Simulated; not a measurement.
# HoO3Co, a composed functional: a self-consistent calculation at fixed positions

Program: an electronic-structure code (development build), plane waves with its own PAW datasets. The cell is a known structure type with other elements put in, at an estimated volume. It was generated, and needn't be a real material.

## Input

Lengths are in Å, energies in eV and positions fractional. Keys for the starting density, mixing and convergence are left out.

```yaml
crystal:
  lattice:
    - [3.725701, 0.0, 0.0]
    - [0.0, 3.725701, 0.0]
    - [0.0, 0.0, 3.725701]
  atoms:
    - { symbol: Ho, position: [0.0, 0.0, 0.0] }
    - { symbol: O, position: [0.5, 0.5, 0.0] }
    - { symbol: O, position: [0.0, 0.5, 0.5] }
    - { symbol: O, position: [0.5, 0.0, 0.5] }
    - { symbol: Co, position: [0.5, 0.5, 0.5] }
kpoints:
  mp_grid: { grid: [3, 3, 3], shift: [0, 0, 0] }
magnetization:
  spin_polarized: false
scf:
  occupations: { method: fermi_dirac }
hamiltonian:
  pseudopotentials: { kind: paw }
  xc: { preset: r2scan0, exx: 0.319 }
basis:
  ecutwfc: 500
```

## Result

The hybrid ran on the mesh above. Its free energy and density were then corrected to a 5×5×5 mesh, by adding the change that an r2SCAN run showed between the two meshes.

- Free energy: -18158.5496 eV per cell, -3631.7099 eV per atom (its zero depends on the PAW datasets)
- Valence electrons: 56
- Spin: not polarised

Electrons near each atom are the smooth valence density's integral over a sphere (radii in Å: Ho 1.40, O 0.95, Co 1.39). The spheres may overlap, only waves up to 11 Å⁻¹ are summed, and the values aren't ionic charges.

| Atom | Electrons |
|---|---|
| Ho 1 | 18.54 |
| O 2 | 5.83 |
| O 3 | 5.83 |
| O 4 | 5.83 |
| Co 5 | 18.36 |

Long-wave Fourier components of the smooth valence density, as the integral over the cell of the density times exp(-iG·r), in electrons:

| h k l | d, Å | Re | Im |
|---|---|---|---|
| 0 0 1 | 3.726 | -3.49 | 0.00 |
| 0 1 0 | 3.726 | -3.49 | 0.00 |
| 1 0 0 | 3.726 | -3.49 | 0.00 |
| 0 1 1 | 2.635 | 19.5 | 0.00 |
| 0 1 -1 | 2.635 | 19.5 | 0.00 |
| 1 0 1 | 2.635 | 19.5 | 0.00 |
| 1 0 -1 | 2.635 | 19.5 | 0.00 |
| 1 1 0 | 2.635 | 19.5 | 0.00 |
| 1 -1 0 | 2.635 | 19.5 | 0.00 |
| 1 1 1 | 2.151 | 10.1 | 0.00 |
| 1 1 -1 | 2.151 | 10.1 | 0.00 |
| 1 -1 1 | 2.151 | 10.1 | 0.00 |
| 1 -1 -1 | 2.151 | 10.1 | 0.00 |
| 0 0 2 | 1.863 | 25.6 | 0.00 |

This state isn't known to be the ground state. Spin polarisation was switched off, and a magnetic state may lie much lower.
